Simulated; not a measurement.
# Ir2Mo6, PBE0: a self-consistent calculation at fixed positions

Program: an electronic-structure code (development build), plane waves with its own PAW datasets. The cell is a known structure type with other elements put in, then strained and with its atoms displaced. It was generated, and needn't be a real material.

## Input

Lengths are in Å, energies in eV and positions fractional. Keys for the starting density, mixing and convergence are left out.

```yaml
crystal:
  lattice:
    - [5.089209, -0.040303, 0.063305]
    - [-0.040303, 5.015418, 0.097244]
    - [0.063305, 0.097244, 4.977779]
  atoms:
    - { symbol: Ir, position: [0.999334, 0.000909, 0.000969] }
    - { symbol: Ir, position: [0.500845, 0.49457, 0.49203] }
    - { symbol: Mo, position: [0.247753, 0.005829, 0.498572] }
    - { symbol: Mo, position: [0.500399, 0.749298, 0.011881] }
    - { symbol: Mo, position: [0.755536, 0.006708, 0.503734] }
    - { symbol: Mo, position: [0.501193, 0.257036, 0.997433] }
    - { symbol: Mo, position: [0.990768, 0.489923, 0.758828] }
    - { symbol: Mo, position: [0.984178, 0.501463, 0.243092] }
kpoints:
  mp_grid: { grid: [2, 2, 2], shift: [0, 0, 0] }
magnetization:
  spin_polarized: false
scf:
  occupations: { method: gaussian, width: 0.0654 }
hamiltonian:
  pseudopotentials: { kind: paw }
  xc: pbe0
basis:
  ecutwfc: 420
```

## Result

The hybrid ran on the mesh above. Its free energy and density were then corrected to a 4×4×4 mesh, by adding the change that a PBE run showed between the two meshes.

- Free energy: -53613.5670 eV per cell, -6701.6959 eV per atom (its zero depends on the PAW datasets)
- Valence electrons: 118
- k-points at the start of the run: 8
- Spin: not polarised

Electrons near each atom are the smooth valence density's integral over a sphere (radii in Å: Ir 1.40, Mo 1.40). The spheres may overlap, only waves up to 11 Å⁻¹ are summed, and the values aren't ionic charges.

| Atom | Electrons |
|---|---|
| Ir 1 | 16.16 |
| Ir 2 | 16.15 |
| Mo 3 | 12.72 |
| Mo 4 | 12.77 |
| Mo 5 | 12.75 |
| Mo 6 | 12.80 |
| Mo 7 | 12.80 |
| Mo 8 | 12.82 |

Long-wave Fourier components of the smooth valence density, as its integral over the cell times exp(-iG·r), in electrons:

| h k l | d, Å | Re | Im |
|---|---|---|---|
| 1 0 0 | 5.088 | 0.48 | 2.01 |
| 0 1 0 | 5.012 | -0.55 | -2.02 |
| 0 0 1 | 4.974 | 1.10 | -1.27 |
| 1 0 1 | 3.603 | 5.59 | 1.24 |
| 0 1 1 | 3.602 | 5.09 | 1.67 |
| 1 -1 0 | 3.601 | 5.90 | -1.27 |
| 1 1 0 | 3.541 | 6.10 | -1.63 |
| 1 0 -1 | 3.512 | 5.35 | -0.91 |
| 0 1 -1 | 3.463 | 2.15 | 0.34 |
| 1 1 1 | 2.949 | -1.45 | -0.84 |
| 1 -1 -1 | 2.931 | -0.32 | 1.01 |
| 1 -1 1 | 2.903 | -1.17 | -0.18 |
| 1 1 -1 | 2.825 | -0.08 | 0.14 |
| 2 0 0 | 2.544 | 29.1 | 2.10 |

This state isn't known to be the ground state.
